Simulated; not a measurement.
# Tl3La, a composed functional: a self-consistent calculation at fixed positions

Program: an electronic-structure code (development build), plane waves with its own PAW datasets. The cell is strained, with displaced atoms. It was generated, and needn't be a real material.

## Input

Lengths are in Å, energies in eV and positions fractional. Keys for the starting density, mixing and convergence are left out.

```yaml
crystal:
  lattice:
    - [4.88116, -0.026597, 0.061388]
    - [-0.026597, 4.886366, 0.004573]
    - [0.061388, 0.004573, 4.845357]
  atoms:
    - { symbol: Tl, position: [0.963512, 0.507257, 0.46791] }
    - { symbol: Tl, position: [0.472094, 0.975144, 0.511908] }
    - { symbol: Tl, position: [0.535886, 0.469854, 0.946117] }
    - { symbol: La, position: [0.943551, 0.962192, 0.033753] }
kpoints:
  mp_grid: { grid: [4, 4, 4], shift: [0.0, 0.5, 0.0] }
magnetization:
  spin_polarized: false
scf:
  occupations: { method: gaussian, width: 0.0754 }
  lower_state_search: "off"
hamiltonian:
  pseudopotentials: { kind: paw }
  xc: { exchange: { slater: 0.53, rpbe: 0.47 }, correlation: lda }
basis:
  ecutwfc: 420
```

## Result

- Free energy: -40209.1832 eV per cell, -10052.2958 eV per atom (its zero depends on the PAW datasets)
- Energy extrapolated to zero smearing: -40209.1798 eV per cell
- Valence electrons: 50
- k-points at the start of the run: 32
- Spin: not polarised

Electrons near each atom are the smooth valence density's integral over a sphere (radii in Å: Tl 1.40, La 1.40). The spheres may overlap, only waves up to 11 Å⁻¹ are summed, and the values aren't ionic charges.

| Atom | Electrons |
|---|---|
| Tl 1 | 11.38 |
| Tl 2 | 11.35 |
| Tl 3 | 11.37 |
| La 4 | 8.26 |

Long-wave Fourier components of the smooth valence density, as its integral over the cell times exp(-iG·r), in electrons:

| h k l | d, Å | Re | Im |
|---|---|---|---|
| 0 1 0 | 4.886 | -2.96 | 1.83 |
| 1 0 0 | 4.880 | -3.15 | 5.26 |
| 0 0 1 | 4.844 | -3.35 | 0.53 |
| 1 0 1 | 3.482 | -2.37 | -2.71 |
| 1 -1 0 | 3.472 | -3.46 | -4.94 |
| 0 1 1 | 3.444 | -2.04 | -3.27 |
| 0 1 -1 | 3.437 | -3.50 | -0.44 |
| 1 1 0 | 3.434 | -3.35 | -1.54 |
| 1 0 -1 | 3.395 | -2.87 | 8.51 |
| 1 -1 1 | 2.844 | 22.3 | 1.79 |
| 1 1 1 | 2.827 | 21.7 | 7.30 |
| 1 -1 -1 | 2.800 | 20.7 | -2.18 |
| 1 1 -1 | 2.776 | 20.3 | 2.52 |
| 0 2 0 | 2.443 | 17.6 | 4.30 |

This state isn't known to be the ground state.
